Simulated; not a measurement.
# CsIrO3, BLYP: a self-consistent calculation at fixed positions

Program: an electronic-structure code (development build), plane waves with its own PAW datasets. The cell is a known structure type with other elements put in, at an estimated volume. It was generated, and needn't be a real material.

## Input

Lengths are in Å, energies in eV and positions fractional. Keys for the starting density, mixing and convergence are left out.

```yaml
crystal:
  lattice:
    - [4.105479, 0.0, 0.0]
    - [0.0, 4.105479, 0.0]
    - [0.0, 0.0, 4.105479]
  atoms:
    - { symbol: Cs, position: [0.5, 0.5, 0.5] }
    - { symbol: Ir, position: [0.0, 0.0, 0.0] }
    - { symbol: O, position: [0.0, 0.5, 0.0] }
    - { symbol: O, position: [0.5, 0.0, 0.0] }
    - { symbol: O, position: [0.0, 0.0, 0.5] }
kpoints:
  mp_grid: { grid: [5, 5, 5], shift: [0.5, 0.5, 0.5] }
magnetization:
  spin_polarized: false
scf:
  occupations: { method: fermi_dirac }
  lower_state_search: "off"
hamiltonian:
  pseudopotentials: { kind: paw }
  xc: blyp
basis:
  ecutwfc: 420
```

## Result

- Free energy: -19354.2125 eV per cell, -3870.8425 eV per atom (its zero depends on the PAW datasets)
- Energy extrapolated to zero smearing: -19354.1318 eV per cell
- Valence electrons: 44
- k-points at the start of the run: 10
- Spin: not polarised

Electrons near each atom are the smooth valence density's integral over a sphere (radii in Å: Cs 1.40, Ir 1.40, O 0.95). The spheres may overlap, only waves up to 11 Å⁻¹ are summed, and the values aren't ionic charges.

| Atom | Electrons |
|---|---|
| Cs 1 | 6.82 |
| Ir 2 | 15.96 |
| O 3 | 5.63 |
| O 4 | 5.63 |
| O 5 | 5.63 |

Long-wave Fourier components of the smooth valence density, as its integral over the cell times exp(-iG·r), in electrons:

| h k l | d, Å | Re | Im |
|---|---|---|---|
| 0 0 1 | 4.106 | 12.4 | 0.00 |
| 0 1 0 | 4.106 | 12.4 | 0.00 |
| 1 0 0 | 4.106 | 12.4 | 0.00 |
| 0 1 1 | 2.903 | 7.81 | 0.00 |
| 0 1 -1 | 2.903 | 7.81 | 0.00 |
| 1 0 1 | 2.903 | 7.81 | 0.00 |
| 1 0 -1 | 2.903 | 7.81 | 0.00 |
| 1 1 0 | 2.903 | 7.81 | 0.00 |
| 1 -1 0 | 2.903 | 7.81 | 0.00 |
| 1 1 1 | 2.370 | -5.11 | 0.00 |
| 1 1 -1 | 2.370 | -5.11 | 0.00 |
| 1 -1 1 | 2.370 | -5.11 | 0.00 |
| 1 -1 -1 | 2.370 | -5.11 | 0.00 |
| 0 0 2 | 2.053 | 16.0 | 0.00 |

This state isn't known to be the ground state.
